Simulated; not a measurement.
# Y6Sb2O6, r2SCAN: a self-consistent calculation at fixed positions

Program: an electronic-structure code (development build), plane waves with its own PAW datasets. The cell is a known structure type with other elements put in, at an estimated volume. It was generated, and needn't be a real material.

## Input

Lengths are in Å, energies in eV and positions fractional. Keys for the starting density, mixing and convergence are left out.

```yaml
crystal:
  lattice:
    - [0.0, 3.869839, 0.0]
    - [6.589581, -1.93492, 0.0]
    - [-0.979639, 1.93492, -10.375382]
  atoms:
    - { symbol: "Y", position: [0.11969, 0.79598, 0.5566] }
    - { symbol: "Y", position: [0.88031, 0.20402, 0.4434] }
    - { symbol: "Y", position: [0.3433, 0.89338, 0.20678] }
    - { symbol: "Y", position: [0.6567, 0.10662, 0.79322] }
    - { symbol: "Y", position: [0.87231, 0.6449, 0.90028] }
    - { symbol: "Y", position: [0.12769, 0.3551, 0.09972] }
    - { symbol: Sb, position: [0.38102, 0.44304, 0.681] }
    - { symbol: Sb, position: [0.61898, 0.55696, 0.319] }
    - { symbol: O, position: [0.3101, 0.0292, 0.409] }
    - { symbol: O, position: [0.6899, 0.9708, 0.591] }
    - { symbol: O, position: [0.3346, 0.6872, 0.018] }
    - { symbol: O, position: [0.6654, 0.3128, 0.982] }
    - { symbol: O, position: [0.935, 0.069, 0.199] }
    - { symbol: O, position: [0.065, 0.931, 0.801] }
kpoints:
  mp_grid: { grid: [5, 3, 2], shift: [0.0, 0.5, 0.0] }
magnetization:
  spin_polarized: false
scf:
  occupations: { method: fermi_dirac }
  lower_state_search: "off"
hamiltonian:
  pseudopotentials: { kind: paw }
  xc: r2scan
basis:
  ecutwfc: 500
```

## Result

- Free energy: -39596.2669 eV per cell, -2828.3048 eV per atom (its zero depends on the PAW datasets)
- Energy extrapolated to zero smearing: -39596.2605 eV per cell
- Valence electrons: 132
- k-points at the start of the run: 16
- Spin: not polarised

Electrons near each atom are the smooth valence density's integral over a sphere (radii in Å: Y 1.40, Sb 1.40, O 0.95). The spheres may overlap, only waves up to 11 Å⁻¹ are summed, and the values aren't ionic charges.

| Atom | Electrons |
|---|---|
| Y 1 | 8.84 |
| Y 2 | 8.84 |
| Y 3 | 8.95 |
| Y 4 | 8.95 |
| Y 5 | 8.90 |
| Y 6 | 8.90 |
| Sb 7 | 13.33 |
| Sb 8 | 13.33 |
| O 9 | 5.79 |
| O 10 | 5.79 |
| O 11 | 5.73 |
| O 12 | 5.73 |
| O 13 | 5.73 |
| O 14 | 5.73 |

Long-wave Fourier components of the smooth valence density, as its integral over the cell times exp(-iG·r), in electrons:

| h k l | d, Å | Re | Im |
|---|---|---|---|
| 0 0 1 | 10.375 | -3.75 | 0.00 |
| 0 1 0 | 6.560 | 0.42 | 0.00 |
| 0 1 -1 | 5.796 | -10.3 | 0.00 |
| 0 1 1 | 5.324 | -9.32 | 0.00 |
| 0 0 2 | 5.188 | -6.35 | 0.00 |
| 0 1 -2 | 4.269 | -0.83 | 0.00 |
| 0 1 2 | 3.895 | -4.59 | 0.00 |
| 1 0 0 | 3.671 | -3.85 | 0.00 |
| 1 -1 1 | 3.671 | -3.85 | 0.00 |
| 1 0 1 | 3.637 | 2.05 | 0.00 |
| 1 -1 0 | 3.637 | 2.05 | 0.00 |
| 0 0 3 | 3.458 | 3.56 | 0.00 |
| 1 0 -1 | 3.308 | 5.53 | 0.00 |
| 1 -1 2 | 3.308 | 5.53 | 0.00 |

This state isn't known to be the ground state.
